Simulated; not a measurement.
# Y2Cu4, PBE: a self-consistent calculation at fixed positions

Program: an electronic-structure code (development build), plane waves with its own PAW datasets. The cell is a known structure type with other elements put in, then strained and with its atoms displaced. It was generated, and needn't be a real material.

## Input

Lengths are in Å, energies in eV and positions fractional. Keys for the starting density, mixing and convergence are left out.

```yaml
crystal:
  lattice:
    - [0.016435, 3.722517, 3.774355]
    - [3.753997, 0.007904, 3.782886]
    - [3.718025, 3.695075, 0.043877]
  atoms:
    - { symbol: "Y", position: [0.955946, 0.066889, 0.926936] }
    - { symbol: "Y", position: [0.261555, 0.256609, 0.249148] }
    - { symbol: Cu, position: [0.657943, 0.700839, 0.594174] }
    - { symbol: Cu, position: [0.145178, 0.663797, 0.644148] }
    - { symbol: Cu, position: [0.658712, 0.614528, 0.144158] }
    - { symbol: Cu, position: [0.664263, 0.086607, 0.667399] }
kpoints:
  mp_grid: { grid: [4, 4, 4], shift: [0.0, 0.0, 0.0] }
magnetization:
  spin_polarized: false
scf:
  occupations: { method: fermi_dirac }
  lower_state_search: "off"
hamiltonian:
  pseudopotentials: { kind: paw }
  xc: pbe
basis:
  ecutwfc: 420
```

## Result

- Free energy: -34197.7525 eV per cell, -5699.6254 eV per atom (its zero depends on the PAW datasets)
- Energy extrapolated to zero smearing: -34197.6765 eV per cell
- Valence electrons: 98
- k-points at the start of the run: 36
- Spin: not polarised

Electrons near each atom are the smooth valence density's integral over a sphere (radii in Å: Y 1.40, Cu 1.40). The spheres may overlap, only waves up to 11 Å⁻¹ are summed, and the values aren't ionic charges.

| Atom | Electrons |
|---|---|
| Y 1 | 9.09 |
| Y 2 | 8.96 |
| Cu 3 | 18.65 |
| Cu 4 | 18.60 |
| Cu 5 | 18.55 |
| Cu 6 | 18.75 |

Long-wave Fourier components of the smooth valence density, as its integral over the cell times exp(-iG·r), in electrons:

| h k l | d, Å | Re | Im |
|---|---|---|---|
| 1 1 1 | 4.332 | -21.1 | -6.69 |
| 0 1 0 | 4.320 | -5.42 | 22.0 |
| 1 0 0 | 4.308 | -9.87 | 23.6 |
| 0 0 1 | 4.265 | -15.3 | 19.5 |
| 1 1 0 | 3.756 | -6.53 | 2.47 |
| 0 1 1 | 3.728 | -8.82 | 2.14 |
| 1 0 1 | 3.705 | -0.57 | 5.52 |
| 1 2 1 | 2.665 | 11.1 | -1.33 |
| 2 1 1 | 2.650 | 10.4 | 5.30 |
| 1 -1 0 | 2.635 | 8.50 | 7.39 |
| 1 0 -1 | 2.627 | 7.63 | -4.84 |
| 0 1 -1 | 2.625 | 6.11 | -22.9 |
| 1 1 2 | 2.621 | 4.67 | -3.11 |
| 2 2 1 | 2.274 | -1.41 | -26.2 |

This state isn't known to be the ground state.
